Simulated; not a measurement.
# Ru4S8, PBE: a self-consistent calculation at fixed positions

Program: an electronic-structure code (development build), plane waves with its own PAW datasets. The cell is a known structure type with other elements put in, at an estimated volume. It was generated, and needn't be a real material.

## Input

Lengths are in Å, energies in eV and positions fractional. Keys for the starting density, mixing and convergence are left out.

```yaml
crystal:
  lattice:
    - [5.796564, 0.0, 0.0]
    - [0.0, 5.796564, 0.0]
    - [0.0, 0.0, 5.796564]
  atoms:
    - { symbol: Ru, position: [0.0, 0.0, 0.0] }
    - { symbol: Ru, position: [0.5, 0.0, 0.5] }
    - { symbol: Ru, position: [0.5, 0.5, 0.0] }
    - { symbol: Ru, position: [0.0, 0.5, 0.5] }
    - { symbol: S, position: [0.3947, 0.3947, 0.3947] }
    - { symbol: S, position: [0.1053, 0.6053, 0.8947] }
    - { symbol: S, position: [0.8947, 0.1053, 0.6053] }
    - { symbol: S, position: [0.6053, 0.8947, 0.1053] }
    - { symbol: S, position: [0.6053, 0.6053, 0.6053] }
    - { symbol: S, position: [0.8947, 0.3947, 0.1053] }
    - { symbol: S, position: [0.1053, 0.8947, 0.3947] }
    - { symbol: S, position: [0.3947, 0.1053, 0.8947] }
kpoints:
  mp_grid: { grid: [3, 3, 3], shift: [0.5, 0.5, 0.5] }
magnetization:
  spin_polarized: false
scf:
  occupations: { method: fermi_dirac }
  lower_state_search: "off"
hamiltonian:
  pseudopotentials: { kind: paw }
  xc: pbe
basis:
  ecutwfc: 420
```

## Result

- Free energy: -30737.1048 eV per cell, -2561.4254 eV per atom (its zero depends on the PAW datasets)
- Energy extrapolated to zero smearing: -30737.1045 eV per cell
- Valence electrons: 112
- k-points at the start of the run: 4
- Spin: not polarised

Electrons near each atom are the smooth valence density's integral over a sphere (radii in Å: Ru 1.40, S 1.32). The spheres may overlap, only waves up to 11 Å⁻¹ are summed, and the values aren't ionic charges.

| Atom | Electrons |
|---|---|
| Ru 1 | 15.24 |
| Ru 2 | 15.24 |
| Ru 3 | 15.24 |
| Ru 4 | 15.24 |
| S 5 | 5.53 |
| S 6 | 5.53 |
| S 7 | 5.53 |
| S 8 | 5.53 |
| S 9 | 5.53 |
| S 10 | 5.53 |
| S 11 | 5.53 |
| S 12 | 5.53 |

Long-wave Fourier components of the smooth valence density, as its integral over the cell times exp(-iG·r), in electrons:

| h k l | d, Å | Re | Im |
|---|---|---|---|
| 1 1 1 | 3.347 | 30.6 | 0.00 |
| 1 1 -1 | 3.347 | 30.6 | 0.00 |
| 1 -1 1 | 3.347 | 30.6 | 0.00 |
| 1 -1 -1 | 3.347 | 30.6 | 0.00 |
| 0 0 2 | 2.898 | 42.0 | 0.00 |
| 0 2 0 | 2.898 | 42.0 | 0.00 |
| 2 0 0 | 2.898 | 42.0 | 0.00 |
| 0 2 1 | 2.592 | 8.93 | 0.00 |
| 0 2 -1 | 2.592 | -8.93 | 0.00 |
| 1 0 2 | 2.592 | 8.93 | 0.00 |
| 1 0 -2 | 2.592 | -8.93 | 0.00 |
| 2 1 0 | 2.592 | 8.93 | 0.00 |
| 2 -1 0 | 2.592 | -8.93 | 0.00 |
| 1 1 2 | 2.366 | -5.69 | 0.00 |

This state isn't known to be the ground state.
